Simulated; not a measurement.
# Rb3Br6Sc, r2SCAN: a self-consistent calculation at fixed positions

Program: an electronic-structure code (development build), plane waves with its own PAW datasets. The cell is a known structure type with other elements put in, at an estimated volume. It was generated, and needn't be a real material.

## Input

Lengths are in Å, energies in eV and positions fractional. Keys for the starting density, mixing and convergence are left out.

```yaml
crystal:
  lattice:
    - [0.0, 5.456145, 5.456145]
    - [5.456145, 0.0, 5.456145]
    - [5.456145, 5.456145, 0.0]
  atoms:
    - { symbol: Rb, position: [0.25, 0.25, 0.25] }
    - { symbol: Rb, position: [0.75, 0.75, 0.75] }
    - { symbol: Rb, position: [0.5, 0.5, 0.5] }
    - { symbol: Br, position: [0.2299, 0.7701, 0.7701] }
    - { symbol: Br, position: [0.7701, 0.2299, 0.7701] }
    - { symbol: Br, position: [0.7701, 0.2299, 0.2299] }
    - { symbol: Br, position: [0.2299, 0.7701, 0.2299] }
    - { symbol: Br, position: [0.7701, 0.7701, 0.2299] }
    - { symbol: Br, position: [0.2299, 0.2299, 0.7701] }
    - { symbol: Sc, position: [0.0, 0.0, 0.0] }
kpoints:
  mp_grid: { grid: [3, 3, 3], shift: [0.0, 0.0, 0.0] }
magnetization:
  spin_polarized: false
scf:
  occupations: { method: fermi_dirac, width: 0.031 }
  lower_state_search: "off"
hamiltonian:
  pseudopotentials: { kind: paw }
  xc: r2scan
total_charge: 2
basis:
  ecutwfc: 500
```

## Result

- Free energy: -28755.0247 eV per cell, -2875.5025 eV per atom (its zero depends on the PAW datasets)
- Energy extrapolated to zero smearing: -28754.9945 eV per cell
- Valence electrons: 78
- k-points at the start of the run: 4
- Spin: not polarised

Electrons near each atom are the smooth valence density's integral over a sphere (radii in Å: Rb 1.40, Br 1.40, Sc 1.40). The spheres may overlap, only waves up to 11 Å⁻¹ are summed, and the values aren't ionic charges.

| Atom | Electrons |
|---|---|
| Rb 1 | 7.41 |
| Rb 2 | 7.41 |
| Rb 3 | 7.58 |
| Br 4 | 6.03 |
| Br 5 | 6.03 |
| Br 6 | 6.03 |
| Br 7 | 6.03 |
| Br 8 | 6.03 |
| Br 9 | 6.03 |
| Sc 10 | 9.76 |

Long-wave Fourier components of the smooth valence density, as its integral over the cell times exp(-iG·r), in electrons:

| h k l | d, Å | Re | Im |
|---|---|---|---|
| 0 0 1 | 6.300 | 6.35 | 0.00 |
| 0 1 0 | 6.300 | 6.35 | 0.00 |
| 1 0 0 | 6.300 | 6.35 | 0.00 |
| 1 1 1 | 6.300 | 6.35 | 0.00 |
| 0 1 1 | 5.456 | 13.2 | 0.00 |
| 1 0 1 | 5.456 | 13.2 | 0.00 |
| 1 1 0 | 5.456 | 13.2 | 0.00 |
| 0 1 -1 | 3.858 | 16.1 | 0.00 |
| 1 0 -1 | 3.858 | 16.1 | 0.00 |
| 1 1 2 | 3.858 | 16.1 | 0.00 |
| 1 2 1 | 3.858 | 16.1 | 0.00 |
| 1 -1 0 | 3.858 | 16.1 | 0.00 |
| 2 1 1 | 3.858 | 16.1 | 0.00 |
| 0 1 2 | 3.290 | 1.24 | 0.00 |

This state isn't known to be the ground state.
